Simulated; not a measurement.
# Ca2Co2O4, r2SCAN +U: a self-consistent calculation at fixed positions

Program: an electronic-structure code (development build), plane waves with its own PAW datasets. The cell is a known structure type with other elements put in, at an estimated volume. It was generated, and needn't be a real material.

## Input

Lengths are in Å, energies in eV and positions fractional. Keys for the starting density, mixing and convergence are left out.

```yaml
crystal:
  lattice:
    - [3.89844028, 3.89844028, 0.0]
    - [3.89844028, -3.89844028, 0.0]
    - [0.0, 0.0, 3.2121874]
  atoms:
    - { symbol: Ca, position: [0.0, 0.5, 0.5] }
    - { symbol: Ca, position: [0.5, 0.0, 0.5] }
    - { symbol: Co, position: [0.0, 0.0, 0.0], spin: 3.0 }
    - { symbol: Co, position: [0.5, 0.5, 0.0], spin: -3.0 }
    - { symbol: O, position: [0.25, 0.75, 0.0] }
    - { symbol: O, position: [0.75, 0.25, 0.0] }
    - { symbol: O, position: [0.25, 0.25, 0.0] }
    - { symbol: O, position: [0.75, 0.75, 0.0] }
kpoints:
  mp_grid: { grid: [3, 3, 6], shift: [0.5, 0.5, 0.0] }
magnetization:
  spin_polarized: true
scf:
  occupations: { method: fermi_dirac }
hamiltonian:
  pseudopotentials: { kind: paw }
  xc: r2scan
  hubbard:
    projectors: all-electron-ortho-atomic
    sites: [{ species: Co, l: d, u_eff: 5.4 }]
basis:
  ecutwfc: 500
```

## Result

- Free energy: -16184.5684 eV per cell, -2023.0711 eV per atom (its zero depends on the PAW datasets)
- Energy extrapolated to zero smearing: -16184.5684 eV per cell
- Valence electrons: 78
- k-points at the start of the run: 28 (the crystal's symmetry wasn't imposed)
- Spin: collinear
- Total spin moment of the cell: about 0.0 μB

Electrons near each atom are the smooth valence density's integral over a sphere (radii in Å: Ca 1.40, Co 1.39, O 0.95). The spheres may overlap, only waves up to 11 Å⁻¹ are summed, and the values aren't ionic charges. The spin moments are the program's own, from other spheres that don't overlap.

| Atom | Electrons | Spin moment, μB |
|---|---|---|
| Ca 1 | 8.58 | 0.00 |
| Ca 2 | 8.58 | 0.00 |
| Co 3 | 16.87 | 2.50 |
| Co 4 | 16.87 | -2.50 |
| O 5 | 5.77 | 0.00 |
| O 6 | 5.77 | 0.00 |
| O 7 | 5.77 | 0.00 |
| O 8 | 5.77 | 0.00 |

Long-wave Fourier components of the smooth valence density, as the integral over the cell of the density times exp(-iG·r), in electrons:

| h k l | d, Å | Re | Im |
|---|---|---|---|
| 1 1 0 | 3.898 | 14.0 | 0.00 |
| 1 -1 0 | 3.898 | 14.0 | 0.00 |
| 0 0 1 | 3.212 | 32.8 | 0.00 |
| 0 2 0 | 2.757 | 17.1 | 0.00 |
| 2 0 0 | 2.757 | 16.9 | 0.00 |
| 1 1 1 | 2.479 | 31.8 | 0.00 |
| 1 1 -1 | 2.479 | 31.8 | 0.00 |
| 1 -1 1 | 2.479 | 31.8 | 0.00 |
| 1 -1 -1 | 2.479 | 31.8 | 0.00 |
| 0 2 1 | 2.092 | -0.69 | 0.00 |
| 0 2 -1 | 2.092 | -0.69 | 0.00 |
| 2 0 1 | 2.092 | -0.62 | 0.00 |
| 2 0 -1 | 2.092 | -0.62 | 0.00 |
| 2 2 0 | 1.949 | 37.5 | 0.00 |

This state isn't known to be the ground state.
